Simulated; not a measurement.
# Rb4Be4Tl4, PBE: a self-consistent calculation at fixed positions

Program: an electronic-structure code (development build), plane waves with its own PAW datasets. The cell is a known structure type with other elements put in, then strained and with its atoms displaced. It was generated, and needn't be a real material.

## Input

Lengths are in Å, energies in eV and positions fractional. Keys for the starting density, mixing and convergence are left out.

```yaml
crystal:
  lattice:
    - [6.067493, 0.028275, 0.032694]
    - [0.019136, 4.068181, -0.008096]
    - [0.067627, -0.024744, 12.463026]
  atoms:
    - { symbol: Rb, position: [0.368027, 0.237468, 0.64868] }
    - { symbol: Rb, position: [0.115168, 0.73154, 0.149238] }
    - { symbol: Rb, position: [0.88259, 0.237821, 0.849002] }
    - { symbol: Rb, position: [0.617073, 0.736418, 0.350084] }
    - { symbol: Be, position: [0.905412, 0.285675, 0.533005] }
    - { symbol: Be, position: [0.568437, 0.757808, 0.032326] }
    - { symbol: Be, position: [0.421112, 0.261736, 0.969925] }
    - { symbol: Be, position: [0.054109, 0.752173, 0.468314] }
    - { symbol: Tl, position: [0.176734, 0.256703, 0.374151] }
    - { symbol: Tl, position: [0.329305, 0.749563, 0.880002] }
    - { symbol: Tl, position: [0.686042, 0.255581, 0.119366] }
    - { symbol: Tl, position: [0.833192, 0.740765, 0.622961] }
kpoints:
  mp_grid: { grid: [3, 5, 2], shift: [0.0, 0.0, 0.0] }
magnetization:
  spin_polarized: false
scf:
  occupations: { method: fermi_dirac, width: 0.0206 }
  lower_state_search: "off"
hamiltonian:
  pseudopotentials: { kind: paw }
  xc: pbe
basis:
  ecutwfc: 420
```

## Result

- Free energy: -59210.7423 eV per cell, -4934.2285 eV per atom (its zero depends on the PAW datasets)
- Energy extrapolated to zero smearing: -59210.7362 eV per cell
- Valence electrons: 96
- k-points at the start of the run: 16
- Spin: not polarised

Electrons near each atom are the smooth valence density's integral over a sphere (radii in Å: Rb 1.40, Be 1.31, Tl 1.40). The spheres may overlap, only waves up to 11 Å⁻¹ are summed, and the values aren't ionic charges.

| Atom | Electrons |
|---|---|
| Rb 1 | 7.51 |
| Rb 2 | 7.52 |
| Rb 3 | 7.51 |
| Rb 4 | 7.52 |
| Be 5 | 2.02 |
| Be 6 | 1.96 |
| Be 7 | 1.95 |
| Be 8 | 1.96 |
| Tl 9 | 11.44 |
| Tl 10 | 11.50 |
| Tl 11 | 11.48 |
| Tl 12 | 11.54 |

Long-wave Fourier components of the smooth valence density, as its integral over the cell times exp(-iG·r), in electrons:

| h k l | d, Å | Re | Im |
|---|---|---|---|
| 0 0 1 | 12.462 | 0.45 | -0.11 |
| 0 0 2 | 6.231 | -1.60 | -0.15 |
| 1 0 0 | 6.067 | 1.33 | 0.00 |
| 1 0 1 | 5.478 | -6.87 | 0.42 |
| 1 0 -1 | 5.432 | -7.30 | 0.26 |
| 1 0 2 | 4.371 | 18.2 | -1.19 |
| 1 0 -2 | 4.324 | -19.4 | 2.22 |
| 0 0 3 | 4.154 | 1.16 | 0.20 |
| 0 1 0 | 4.068 | -1.77 | 0.00 |
| 0 1 -1 | 3.872 | 6.43 | -1.68 |
| 0 1 1 | 3.863 | -5.48 | 1.51 |
| 1 0 3 | 3.445 | -5.14 | -1.29 |
| 0 1 -2 | 3.413 | -0.12 | -0.27 |
| 1 0 -3 | 3.410 | -7.58 | -0.98 |

This state isn't known to be the ground state.
